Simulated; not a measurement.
# CsNbCl3, a composed functional: a self-consistent calculation at fixed positions

Program: an electronic-structure code (development build), plane waves with its own PAW datasets. The cell is a known structure type with other elements put in, at an estimated volume. It was generated, and needn't be a real material.

## Input

Lengths are in Å, energies in eV and positions fractional. Keys for the starting density, mixing and convergence are left out.

```yaml
crystal:
  lattice:
    - [5.369397, 0.0, 0.0]
    - [0.0, 5.369397, 0.0]
    - [0.0, 0.0, 5.369397]
  atoms:
    - { symbol: Cs, position: [0.0, 0.0, 0.0] }
    - { symbol: Nb, position: [0.5, 0.5, 0.5] }
    - { symbol: Cl, position: [0.0, 0.5, 0.5] }
    - { symbol: Cl, position: [0.5, 0.0, 0.5] }
    - { symbol: Cl, position: [0.5, 0.5, 0.0] }
kpoints:
  mp_grid: { grid: [4, 4, 4], shift: [0.0, 0.0, 0.0] }
magnetization:
  spin_polarized: false
scf:
  occupations: { method: fermi_dirac }
  lower_state_search: "off"
hamiltonian:
  pseudopotentials: { kind: paw }
  xc: { exchange: { rpbe: 0.48, slater: 0.52 }, correlation: lda }
basis:
  ecutwfc: 420
```

## Result

- Free energy: -13360.3081 eV per cell, -2672.0616 eV per atom (its zero depends on the PAW datasets)
- Energy extrapolated to zero smearing: -13360.2031 eV per cell
- Valence electrons: 43
- k-points at the start of the run: 10
- Spin: not polarised

Electrons near each atom are the smooth valence density's integral over a sphere (radii in Å: Cs 1.40, Nb 1.40, Cl 1.28). The spheres may overlap, only waves up to 11 Å⁻¹ are summed, and the values aren't ionic charges.

| Atom | Electrons |
|---|---|
| Cs 1 | 6.67 |
| Nb 2 | 11.04 |
| Cl 3 | 6.22 |
| Cl 4 | 6.22 |
| Cl 5 | 6.22 |

Long-wave Fourier components of the smooth valence density, as its integral over the cell times exp(-iG·r), in electrons:

| h k l | d, Å | Re | Im |
|---|---|---|---|
| 0 0 1 | 5.369 | -9.83 | 0.00 |
| 0 1 0 | 5.369 | -9.83 | 0.00 |
| 1 0 0 | 5.369 | -9.83 | 0.00 |
| 0 1 1 | 3.797 | 8.10 | 0.00 |
| 0 1 -1 | 3.797 | 8.10 | 0.00 |
| 1 0 1 | 3.797 | 8.10 | 0.00 |
| 1 0 -1 | 3.797 | 8.10 | 0.00 |
| 1 1 0 | 3.797 | 8.10 | 0.00 |
| 1 -1 0 | 3.797 | 8.10 | 0.00 |
| 1 1 1 | 3.100 | 7.23 | 0.00 |
| 1 1 -1 | 3.100 | 7.23 | 0.00 |
| 1 -1 1 | 3.100 | 7.23 | 0.00 |
| 1 -1 -1 | 3.100 | 7.23 | 0.00 |
| 0 0 2 | 2.685 | 17.0 | 0.00 |

This state isn't known to be the ground state.
